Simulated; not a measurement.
# C18Ga6, r2SCAN: a self-consistent calculation at fixed positions

Program: an electronic-structure code (development build), plane waves with its own PAW datasets. The cell is a slab in vacuum. It was generated, and needn't be a real material.

## Input

Lengths are in Å, energies in eV and positions fractional. Keys for the starting density, mixing and convergence are left out.

```yaml
crystal:
  lattice:
    - [4.09736, 0.0, 0.0]
    - [-0.077501, 3.986562, 0.0]
    - [0.0, 0.0, 28.06604373]
  atoms:
    - { symbol: C, position: [0.219576, 0.005557, 0.40982103] }
    - { symbol: C, position: [0.300557, 0.069455, 0.55100639] }
    - { symbol: C, position: [0.264987, 0.088699, 0.68975559] }
    - { symbol: C, position: [0.509453, 0.732354, 0.33172037] }
    - { symbol: C, position: [0.558749, 0.8284, 0.4801483] }
    - { symbol: C, position: [0.544029, 0.838698, 0.62306367] }
    - { symbol: C, position: [0.705996, 0.035289, 0.40045918] }
    - { symbol: C, position: [0.744083, 0.060117, 0.55184446] }
    - { symbol: C, position: [0.74266, 0.071306, 0.69654775] }
    - { symbol: C, position: [0.444927, 0.240006, 0.33404796] }
    - { symbol: C, position: [0.47732, 0.268935, 0.47800086] }
    - { symbol: C, position: [0.480226, 0.297853, 0.62456527] }
    - { symbol: C, position: [0.00577, 0.520622, 0.30285708] }
    - { symbol: C, position: [0.965559, 0.516761, 0.43746502] }
    - { symbol: C, position: [0.968806, 0.575701, 0.58048254] }
    - { symbol: C, position: [0.005874, 0.558933, 0.36852594] }
    - { symbol: C, position: [0.012999, 0.561917, 0.50843089] }
    - { symbol: C, position: [0.988113, 0.610495, 0.6575682] }
    - { symbol: Ga, position: [0.963538, 0.023014, 0.33528253] }
    - { symbol: Ga, position: [0.01702, 0.053267, 0.47998824] }
    - { symbol: Ga, position: [0.014744, 0.039131, 0.61815192] }
    - { symbol: Ga, position: [0.467093, 0.547727, 0.40319374] }
    - { symbol: Ga, position: [0.430304, 0.57775, 0.55245008] }
    - { symbol: Ga, position: [0.460268, 0.596375, 0.69714292] }
kpoints:
  mp_grid: { grid: [5, 5, 1], shift: [0.5, 0.0, 0.0] }
magnetization:
  spin_polarized: false
scf:
  occupations: { method: fermi_dirac, width: 0.0368 }
  lower_state_search: "off"
hamiltonian:
  pseudopotentials: { kind: paw }
  xc: r2scan
efield:
  axis: 3
  dipole_correction: true
basis:
  ecutwfc: 500
```

## Result

- Free energy: -27192.5876 eV per cell, -1133.0245 eV per atom (its zero depends on the PAW datasets)
- Energy extrapolated to zero smearing: -27192.5636 eV per cell
- Valence electrons: 150
- k-points at the start of the run: 13
- Spin: not polarised

Electrons near each atom are the smooth valence density's integral over a sphere (radii in Å: C 1.06, Ga 1.40). The spheres may overlap, only waves up to 11 Å⁻¹ are summed, and the values aren't ionic charges.

| Atom | Electrons |
|---|---|
| C 1 | 3.52 |
| C 2 | 3.72 |
| C 3 | 3.45 |
| C 4 | 3.40 |
| C 5 | 3.55 |
| C 6 | 3.58 |
| C 7 | 3.50 |
| C 8 | 3.54 |
| C 9 | 3.30 |
| C 10 | 3.43 |
| C 11 | 3.55 |
| C 12 | 3.51 |
| C 13 | 3.34 |
| C 14 | 3.48 |
| C 15 | 3.55 |
| C 16 | 3.65 |
| C 17 | 3.54 |
| C 18 | 3.42 |
| Ga 19 | 12.65 |
| Ga 20 | 12.87 |
| Ga 21 | 12.87 |
| Ga 22 | 12.74 |
| Ga 23 | 12.87 |
| Ga 24 | 12.25 |

Long-wave Fourier components of the smooth valence density, as its integral over the cell times exp(-iG·r), in electrons:

| h k l | d, Å | Re | Im |
|---|---|---|---|
| 0 0 1 | 28.066 | -108 | 5.43 |
| 0 0 2 | 14.033 | 22.4 | -1.94 |
| 0 0 3 | 9.355 | 29.2 | -4.38 |
| 0 0 4 | 7.016 | -20.7 | 1.88 |
| 0 0 5 | 5.613 | -8.86 | 7.37 |
| 0 0 6 | 4.678 | 15.1 | -9.20 |
| 1 0 0 | 4.097 | 0.03 | -7.60 |
| 1 0 1 | 4.054 | 2.44 | -4.30 |
| 1 0 -1 | 4.054 | -5.31 | 16.7 |
| 0 0 7 | 4.009 | 1.51 | -1.51 |
| 0 1 0 | 3.987 | 4.14 | 5.91 |
| 0 1 1 | 3.947 | -7.37 | -5.44 |
| 0 1 -1 | 3.947 | -0.79 | -0.79 |
| 1 0 2 | 3.932 | -1.29 | 1.30 |

This state isn't known to be the ground state.
